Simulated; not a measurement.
# Sm4Nb4Cl16, r2SCAN: a self-consistent calculation at fixed positions

Program: an electronic-structure code (development build), plane waves with its own PAW datasets. The cell is a slab in vacuum. It was generated, and needn't be a real material.

## Input

Lengths are in Å, energies in eV and positions fractional. Keys for the starting density, mixing and convergence are left out.

```yaml
crystal:
  lattice:
    - [6.953265, 0.0, 0.0]
    - [-0.415126, 6.484436, 0.0]
    - [0.0, 0.0, 25.220336]
  atoms:
    - { symbol: Sm, position: [0.496978, 0.228385, 0.069768], spin: 5.0 }
    - { symbol: Sm, position: [0.976474, 0.760339, 0.354386], spin: 5.0 }
    - { symbol: Sm, position: [0.964209, 0.27786, 0.207059], spin: 5.0 }
    - { symbol: Sm, position: [0.462207, 0.763431, 0.486571], spin: 5.0 }
    - { symbol: Nb, position: [0.991872, 0.765534, 0.058938], spin: 1.0 }
    - { symbol: Nb, position: [0.468944, 0.262282, 0.340609], spin: 1.0 }
    - { symbol: Nb, position: [0.464333, 0.725459, 0.226816], spin: 1.0 }
    - { symbol: Nb, position: [0.964458, 0.257936, 0.507553], spin: 1.0 }
    - { symbol: Cl, position: [0.737006, 0.961541, 0.01394] }
    - { symbol: Cl, position: [0.252403, 0.447685, 0.299067] }
    - { symbol: Cl, position: [0.24123, 0.572818, 0.021112] }
    - { symbol: Cl, position: [0.714982, 0.055746, 0.298469] }
    - { symbol: Cl, position: [0.719912, 0.541206, 0.260854] }
    - { symbol: Cl, position: [0.23501, 0.062017, 0.548242] }
    - { symbol: Cl, position: [0.229572, 0.962819, 0.258738] }
    - { symbol: Cl, position: [0.731007, 0.504088, 0.54446] }
    - { symbol: Cl, position: [0.640413, 0.9827, 0.170102] }
    - { symbol: Cl, position: [0.13936, 0.521043, 0.44139] }
    - { symbol: Cl, position: [0.340549, 0.517044, 0.157369] }
    - { symbol: Cl, position: [0.808613, 0.029409, 0.446779] }
    - { symbol: Cl, position: [0.831257, 0.530725, 0.115284] }
    - { symbol: Cl, position: [0.324679, 0.998949, 0.398569] }
    - { symbol: Cl, position: [0.113872, 0.010987, 0.112275] }
    - { symbol: Cl, position: [0.627957, 0.511913, 0.40011] }
kpoints:
  mp_grid: { grid: [3, 3, 1], shift: [0.0, 0.5, 0.0] }
magnetization:
  spin_polarized: true
scf:
  occupations: { method: fermi_dirac }
hamiltonian:
  pseudopotentials: { kind: paw }
  xc: r2scan
basis:
  ecutwfc: 500
```

## Result

- Free energy: -68661.8137 eV per cell, -2860.9089 eV per atom (its zero depends on the PAW datasets)
- Energy extrapolated to zero smearing: -68661.7236 eV per cell
- Valence electrons: 228
- k-points at the start of the run: 5
- Spin: collinear

Electrons near each atom are the smooth valence density's integral over a sphere (radii in Å: Sm 1.40, Nb 1.40, Cl 1.28). The spheres may overlap, only waves up to 11 Å⁻¹ are summed, and the values aren't ionic charges. The spin moments are the program's own, from other spheres that don't overlap.

| Atom | Electrons | Spin moment, μB |
|---|---|---|
| Sm 1 | 13.69 | 5.91 |
| Sm 2 | 13.69 | 5.90 |
| Sm 3 | 13.70 | 5.88 |
| Sm 4 | 13.69 | 5.85 |
| Nb 5 | 11.55 | 1.38 |
| Nb 6 | 11.45 | 1.46 |
| Nb 7 | 11.41 | 1.57 |
| Nb 8 | 11.23 | 1.68 |
| Cl 9 | 6.26 | 0.01 |
| Cl 10 | 6.40 | 0.03 |
| Cl 11 | 6.27 | 0.02 |
| Cl 12 | 6.30 | 0.02 |
| Cl 13 | 6.36 | 0.03 |
| Cl 14 | 6.23 | 0.01 |
| Cl 15 | 6.29 | 0.02 |
| Cl 16 | 6.25 | 0.01 |
| Cl 17 | 6.28 | 0.01 |
| Cl 18 | 6.27 | 0.00 |
| Cl 19 | 6.32 | 0.04 |
| Cl 20 | 6.32 | 0.03 |
| Cl 21 | 6.34 | 0.02 |
| Cl 22 | 6.32 | 0.02 |
| Cl 23 | 6.39 | 0.04 |
| Cl 24 | 6.30 | 0.02 |

Long-wave Fourier components of the smooth valence density, as its integral over the cell times exp(-iG·r), in electrons:

| h k l | d, Å | Re | Im |
|---|---|---|---|
| 0 0 1 | 25.220 | -23.9 | -122 |
| 0 0 2 | 12.610 | 22.2 | -8.75 |
| 0 0 3 | 8.407 | -12.8 | -21.8 |
| 1 0 0 | 6.939 | -2.52 | 0.66 |
| 1 0 1 | 6.690 | 2.45 | 6.34 |
| 1 0 -1 | 6.690 | 2.56 | -3.14 |
| 0 1 0 | 6.484 | -0.45 | 3.38 |
| 0 0 4 | 6.305 | 23.6 | -23.6 |
| 0 1 1 | 6.280 | 3.28 | 2.68 |
| 0 1 -1 | 6.280 | 0.45 | -2.79 |
| 1 0 2 | 6.079 | 7.57 | -5.00 |
| 1 0 -2 | 6.079 | 3.23 | 5.79 |
| 0 1 2 | 5.767 | -3.83 | 6.00 |
| 0 1 -2 | 5.767 | 14.8 | 5.61 |

This state isn't known to be the ground state. An open f shell has many self-consistent states, and a run often ends in a higher one.
